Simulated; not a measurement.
# Br2La, a composed functional: a self-consistent calculation at fixed positions

Program: an electronic-structure code (development build), plane waves with its own PAW datasets. The cell is a known structure type with other elements put in, at an estimated volume. It was generated, and needn't be a real material.

## Input

Lengths are in Å, energies in eV and positions fractional. Keys for the starting density, mixing and convergence are left out.

```yaml
crystal:
  lattice:
    - [3.732171, 0.0, 0.0]
    - [-1.866085, 3.232157, 0.0]
    - [-1.866085, 1.077386, 7.128866]
  atoms:
    - { symbol: Br, position: [0.421, 0.579, 0.263] }
    - { symbol: La, position: [0.0, 0.0, 0.0] }
    - { symbol: Br, position: [0.246, 0.754, 0.738] }
kpoints:
  mp_grid: { grid: [3, 3, 2], shift: [0, 0, 0] }
magnetization:
  spin_polarized: false
scf:
  occupations: { method: fermi_dirac }
hamiltonian:
  pseudopotentials: { kind: paw }
  xc:
    exchange: pbe
    correlation: pbe
    exx: { coeff: 0.131, omega: 0.315 }
basis:
  ecutwfc: 420
```

## Result

The hybrid ran on the mesh above. Its free energy and density were then corrected to a 6×6×3 mesh, by adding the change that a PBE run showed between the two meshes.

- Free energy: -11825.3771 eV per cell, -3941.7924 eV per atom (its zero depends on the PAW datasets)
- Valence electrons: 25
- k-points at the start of the run: 8
- Spin: not polarised

Electrons near each atom are the smooth valence density's integral over a sphere (radii in Å: Br 1.40, La 1.40). The spheres may overlap, only waves up to 11 Å⁻¹ are summed, and the values aren't ionic charges.

| Atom | Electrons |
|---|---|
| Br 1 | 6.23 |
| La 2 | 8.40 |
| Br 3 | 6.23 |

Long-wave Fourier components of the smooth valence density, as the integral over the cell of the density times exp(-iG·r), in electrons:

| h k l | d, Å | Re | Im |
|---|---|---|---|
| 0 0 1 | 7.129 | 7.96 | 0.00 |
| 0 0 2 | 3.564 | -2.16 | 0.05 |
| 1 0 0 | 3.196 | 1.69 | -4.72 |
| 1 -1 -1 | 3.196 | 1.69 | 4.72 |
| 0 1 0 | 3.196 | 1.69 | 4.72 |
| 1 0 -1 | 3.094 | 2.82 | -2.41 |
| 0 1 1 | 3.094 | 2.82 | 2.41 |
| 1 -1 0 | 3.094 | 2.82 | 2.41 |
| 0 1 -1 | 2.766 | 4.86 | -2.42 |
| 1 0 1 | 2.766 | 4.86 | 2.42 |
| 1 -1 -2 | 2.766 | 4.86 | -2.42 |
| 1 0 -2 | 2.579 | 4.84 | 3.27 |
| 0 1 2 | 2.579 | 4.84 | -3.27 |
| 1 -1 1 | 2.579 | 4.84 | -3.27 |

This state isn't known to be the ground state.
